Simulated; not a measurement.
# MgSe, PBE: a self-consistent calculation at fixed positions

Program: an electronic-structure code (development build), plane waves with its own PAW datasets. The cell matches entry 9008673 of the Crystallography Open Database, at 1.007 times its volume per atom.

## Input

Lengths are in Å, energies in eV and positions fractional. Keys for the starting density, mixing and convergence are left out.

```yaml
crystal:
  lattice:
    - [0.0, 2.732172, 2.732172]
    - [2.732172, 0.0, 2.732172]
    - [2.732172, 2.732172, 0.0]
  atoms:
    - { symbol: Mg, position: [0.0, 0.0, 0.0] }
    - { symbol: Se, position: [0.5, 0.5, 0.5] }
kpoints:
  mp_grid: { grid: [6, 6, 6], shift: [0.0, 0.0, 0.0] }
magnetization:
  spin_polarized: false
scf:
  occupations: { method: fermi_dirac }
  lower_state_search: "off"
hamiltonian:
  pseudopotentials: { kind: paw }
  xc: pbe
basis:
  ecutwfc: 420
```

## Result

- Free energy: -7395.3539 eV per cell, -3697.6770 eV per atom (its zero depends on the PAW datasets)
- Energy extrapolated to zero smearing: -7395.3539 eV per cell
- Valence electrons: 26
- k-points at the start of the run: 16
- Spin: not polarised

Electrons near each atom are the smooth valence density's integral over a sphere (radii in Å: Mg 1.40, Se 1.40). The spheres may overlap, only waves up to 11 Å⁻¹ are summed, and the values aren't ionic charges.

| Atom | Electrons |
|---|---|
| Mg 1 | 8.89 |
| Se 2 | 15.21 |

Long-wave Fourier components of the smooth valence density, as its integral over the cell times exp(-iG·r), in electrons:

| h k l | d, Å | Re | Im |
|---|---|---|---|
| 0 0 1 | 3.155 | -4.12 | 0.00 |
| 0 1 0 | 3.155 | -4.12 | 0.00 |
| 1 0 0 | 3.155 | -4.12 | 0.00 |
| 1 1 1 | 3.155 | -4.12 | 0.00 |
| 0 1 1 | 2.732 | 17.0 | 0.00 |
| 1 0 1 | 2.732 | 17.0 | 0.00 |
| 1 1 0 | 2.732 | 17.0 | 0.00 |
| 0 1 -1 | 1.932 | 13.1 | 0.00 |
| 1 0 -1 | 1.932 | 13.1 | 0.00 |
| 1 1 2 | 1.932 | 13.1 | 0.00 |
| 1 2 1 | 1.932 | 13.1 | 0.00 |
| 1 -1 0 | 1.932 | 13.1 | 0.00 |
| 2 1 1 | 1.932 | 13.1 | 0.00 |
| 1 1 -1 | 1.648 | -1.23 | 0.00 |

This state isn't known to be the ground state.
